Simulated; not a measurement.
# O12H4, a composed functional: a self-consistent calculation at fixed positions

Program: an electronic-structure code (development build), plane waves with its own PAW datasets. The cell is disordered. It was generated, and needn't be a real material.

## Input

Lengths are in Å, energies in eV and positions fractional. Keys for the starting density, mixing and convergence are left out.

```yaml
crystal:
  lattice:
    - [5.126152, -0.062793, 0.194263]
    - [0.418289, 4.388302, -0.004826]
    - [0.349672, -0.032082, 4.407751]
  atoms:
    - { symbol: O, position: [0.504918, 0.95598, 0.121756] }
    - { symbol: O, position: [0.821601, 0.840711, 0.627397] }
    - { symbol: O, position: [0.86687, 0.9823, 0.20836] }
    - { symbol: O, position: [0.036298, 0.466933, 0.491411] }
    - { symbol: H, position: [0.599321, 0.219149, 0.868901] }
    - { symbol: H, position: [0.362639, 0.480854, 0.507346] }
    - { symbol: H, position: [0.582464, 0.607841, 0.596025] }
    - { symbol: H, position: [0.644533, 0.646077, 0.890987] }
    - { symbol: O, position: [0.668102, 0.494797, 0.233506] }
    - { symbol: O, position: [0.181739, 0.045174, 0.403352] }
    - { symbol: O, position: [0.348933, 0.87335, 0.748702] }
    - { symbol: O, position: [0.282004, 0.313692, 0.842285] }
    - { symbol: O, position: [0.288837, 0.612359, 0.168998] }
    - { symbol: O, position: [0.926393, 0.19855, 0.825587] }
    - { symbol: O, position: [0.97258, 0.614078, 0.9573] }
    - { symbol: O, position: [0.564677, 0.158092, 0.500872] }
kpoints:
  mp_grid: { grid: [4, 4, 4], shift: [0.0, 0.0, 0.0] }
magnetization:
  spin_polarized: false
scf:
  occupations: { method: tetrahedron }
  lower_state_search: "off"
hamiltonian:
  pseudopotentials: { kind: paw }
  xc: { exchange: r2scan, correlation: pbe }
basis:
  ecutwfc: 500
```

## Result

- Free energy: -6821.4233 eV per cell, -426.3390 eV per atom (its zero depends on the PAW datasets)
- Valence electrons: 76
- k-points at the start of the run: 36
- Spin: not polarised

Electrons near each atom are the smooth valence density's integral over a sphere (radii in Å: O 0.95, H 0.66). The spheres may overlap, only waves up to 11 Å⁻¹ are summed, and the values aren't ionic charges.

| Atom | Electrons |
|---|---|
| O 1 | 5.31 |
| O 2 | 5.32 |
| O 3 | 5.24 |
| O 4 | 5.28 |
| H 5 | 0.44 |
| H 6 | 0.43 |
| H 7 | 0.48 |
| H 8 | 0.45 |
| O 9 | 5.33 |
| O 10 | 5.23 |
| O 11 | 5.32 |
| O 12 | 5.33 |
| O 13 | 5.27 |
| O 14 | 5.29 |
| O 15 | 5.26 |
| O 16 | 5.34 |

Long-wave Fourier components of the smooth valence density, as its integral over the cell times exp(-iG·r), in electrons:

| h k l | d, Å | Re | Im |
|---|---|---|---|
| 1 0 0 | 5.077 | 2.74 | -0.99 |
| 0 1 0 | 4.393 | 4.24 | 0.31 |
| 0 0 1 | 4.391 | -0.18 | -0.86 |
| 1 0 1 | 3.533 | 2.39 | 3.07 |
| 1 1 0 | 3.468 | -5.80 | 2.39 |
| 1 -1 0 | 3.193 | -3.58 | 2.05 |
| 1 0 -1 | 3.144 | -3.41 | -4.88 |
| 0 1 -1 | 3.122 | -7.09 | 2.26 |
| 0 1 1 | 3.089 | -0.56 | 4.98 |
| 1 1 1 | 2.822 | 1.63 | -6.74 |
| 1 -1 1 | 2.689 | -3.23 | 3.60 |
| 1 1 -1 | 2.631 | 0.66 | 5.72 |
| 2 0 0 | 2.539 | 0.50 | 6.17 |
| 1 -1 -1 | 2.488 | 0.04 | 4.38 |

This state isn't known to be the ground state.
